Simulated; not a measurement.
# Dy2Cs2Se6Zn2, r2SCAN: a self-consistent calculation at fixed positions

Program: an electronic-structure code (development build), plane waves with its own PAW datasets. The cell is strained, with displaced atoms. It was generated, and needn't be a real material.

## Input

Lengths are in Å, energies in eV and positions fractional. Keys for the starting density, mixing and convergence are left out.

```yaml
crystal:
  lattice:
    - [4.169615, -0.019465, -0.064553]
    - [2.121979, -7.773674, -0.059621]
    - [0.170601, -0.037842, -10.802574]
  atoms:
    - { symbol: Dy, position: [0.02238, 0.971929, 0.980803] }
    - { symbol: Dy, position: [0.94787, 0.988699, 0.500595] }
    - { symbol: Cs, position: [0.739435, 0.517976, 0.732302] }
    - { symbol: Cs, position: [0.261448, 0.457796, 0.238893] }
    - { symbol: Se, position: [0.458812, 0.239424, 0.941052] }
    - { symbol: Se, position: [0.679341, 0.737329, 0.423368] }
    - { symbol: Se, position: [0.595727, 0.749996, 0.057187] }
    - { symbol: Se, position: [0.394743, 0.223271, 0.566792] }
    - { symbol: Se, position: [0.015572, 0.879377, 0.749636] }
    - { symbol: Se, position: [0.986792, 0.088177, 0.231935] }
    - { symbol: Zn, position: [0.498545, 0.101609, 0.762475] }
    - { symbol: Zn, position: [0.484385, 0.920956, 0.237273] }
kpoints:
  mp_grid: { grid: [5, 3, 2], shift: [0.0, 0.5, 0.5] }
magnetization:
  spin_polarized: false
scf:
  occupations: { method: fermi_dirac }
  lower_state_search: standard
hamiltonian:
  pseudopotentials: { kind: paw }
  xc: r2scan
basis:
  ecutwfc: 500
```

## Result

- Free energy: -72136.3848 eV per cell, -6011.3654 eV per atom (its zero depends on the PAW datasets)
- Energy extrapolated to zero smearing: -72136.1275 eV per cell
- Valence electrons: 178
- k-points at the start of the run: 15
- Spin: not polarised

Electrons near each atom are the smooth valence density's integral over a sphere (radii in Å: Dy 1.40, Cs 1.40, Se 1.40, Zn 1.40). The spheres may overlap, only waves up to 11 Å⁻¹ are summed, and the values aren't ionic charges.

| Atom | Electrons |
|---|---|
| Dy 1 | 17.85 |
| Dy 2 | 17.78 |
| Cs 3 | 6.69 |
| Cs 4 | 6.71 |
| Se 5 | 15.20 |
| Se 6 | 15.10 |
| Se 7 | 15.18 |
| Se 8 | 15.20 |
| Se 9 | 15.24 |
| Se 10 | 15.30 |
| Zn 11 | 11.57 |
| Zn 12 | 11.57 |

Long-wave Fourier components of the smooth valence density, as its integral over the cell times exp(-iG·r), in electrons:

| h k l | d, Å | Re | Im |
|---|---|---|---|
| 0 0 1 | 10.798 | 4.14 | 1.71 |
| 0 1 0 | 7.763 | 66.5 | 4.72 |
| 0 1 1 | 6.324 | 16.6 | 2.24 |
| 0 1 -1 | 6.283 | -11.6 | -0.39 |
| 0 0 2 | 5.399 | 11.0 | -0.27 |
| 0 1 2 | 4.447 | 1.32 | 3.17 |
| 0 1 -2 | 4.419 | 8.32 | 1.74 |
| 1 1 0 | 4.035 | 1.43 | 12.4 |
| 1 0 0 | 4.016 | -3.97 | 9.24 |
| 0 2 0 | 3.882 | 1.17 | 0.79 |
| 1 1 1 | 3.820 | -21.1 | -2.07 |
| 1 0 1 | 3.800 | -1.79 | -7.30 |
| 1 1 -1 | 3.741 | 38.3 | -9.44 |
| 1 0 -1 | 3.730 | -11.6 | -6.24 |

This state isn't known to be the ground state.
